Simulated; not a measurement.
# Bi2O4BrLa, r2SCAN: a self-consistent calculation at fixed positions

Program: an electronic-structure code (development build), plane waves with its own PAW datasets. The cell is a known structure type with other elements put in, then strained and with its atoms displaced. It was generated, and needn't be a real material.

## Input

Lengths are in Å, energies in eV and positions fractional. Keys for the starting density, mixing and convergence are left out.

```yaml
crystal:
  lattice:
    - [3.877674, -0.001159, -0.008244]
    - [-0.001159, 3.823988, -0.01677]
    - [-0.019525, -0.03972, 9.083887]
  atoms:
    - { symbol: Bi, position: [0.507053, 0.537423, 0.718841] }
    - { symbol: Bi, position: [0.529393, 0.506785, 0.263742] }
    - { symbol: O, position: [0.50825, 0.974141, 0.841886] }
    - { symbol: O, position: [0.985673, 0.479557, 0.863483] }
    - { symbol: O, position: [0.485441, 0.052172, 0.153693] }
    - { symbol: O, position: [0.982296, 0.518463, 0.149986] }
    - { symbol: Br, position: [0.983609, 0.001808, 0.50469] }
    - { symbol: La, position: [0.975331, 0.977525, 0.982185] }
kpoints:
  mp_grid: { grid: [5, 5, 2], shift: [0.5, 0.0, 0.0] }
magnetization:
  spin_polarized: false
scf:
  occupations: { method: methfessel_paxton, width: 0.1631 }
  lower_state_search: "off"
hamiltonian:
  pseudopotentials: { kind: paw }
  xc: r2scan
basis:
  ecutwfc: 500
```

## Result

- Free energy: -36158.4328 eV per cell, -4519.8041 eV per atom (its zero depends on the PAW datasets)
- Energy extrapolated to zero smearing: -36158.4328 eV per cell
- Valence electrons: 72
- k-points at the start of the run: 26
- Spin: not polarised

Electrons near each atom are the smooth valence density's integral over a sphere (radii in Å: Bi 1.40, O 0.95, Br 1.40, La 1.40). The spheres may overlap, only waves up to 11 Å⁻¹ are summed, and the values aren't ionic charges.

| Atom | Electrons |
|---|---|
| Bi 1 | 12.77 |
| Bi 2 | 12.96 |
| O 3 | 5.85 |
| O 4 | 5.81 |
| O 5 | 5.80 |
| O 6 | 5.80 |
| Br 7 | 6.12 |
| La 8 | 8.59 |

Long-wave Fourier components of the smooth valence density, as its integral over the cell times exp(-iG·r), in electrons:

| h k l | d, Å | Re | Im |
|---|---|---|---|
| 0 0 1 | 9.084 | 13.2 | 0.76 |
| 0 0 2 | 4.542 | -15.7 | -0.96 |
| 1 0 0 | 3.878 | -9.33 | 4.36 |
| 0 1 0 | 3.824 | -9.42 | 2.52 |
| 1 0 -1 | 3.572 | 4.15 | 0.34 |
| 1 0 1 | 3.561 | 5.48 | 1.10 |
| 0 1 -1 | 3.535 | 6.06 | -1.84 |
| 0 1 1 | 3.513 | 0.59 | 1.35 |
| 0 0 3 | 3.028 | -9.68 | 3.41 |
| 1 0 -2 | 2.955 | 23.4 | -3.48 |
| 1 0 2 | 2.943 | 21.8 | 1.60 |
| 0 1 -2 | 2.938 | 20.3 | -3.39 |
| 0 1 2 | 2.913 | 19.0 | 0.75 |
| 1 -1 0 | 2.724 | 3.19 | -0.97 |

This state isn't known to be the ground state.
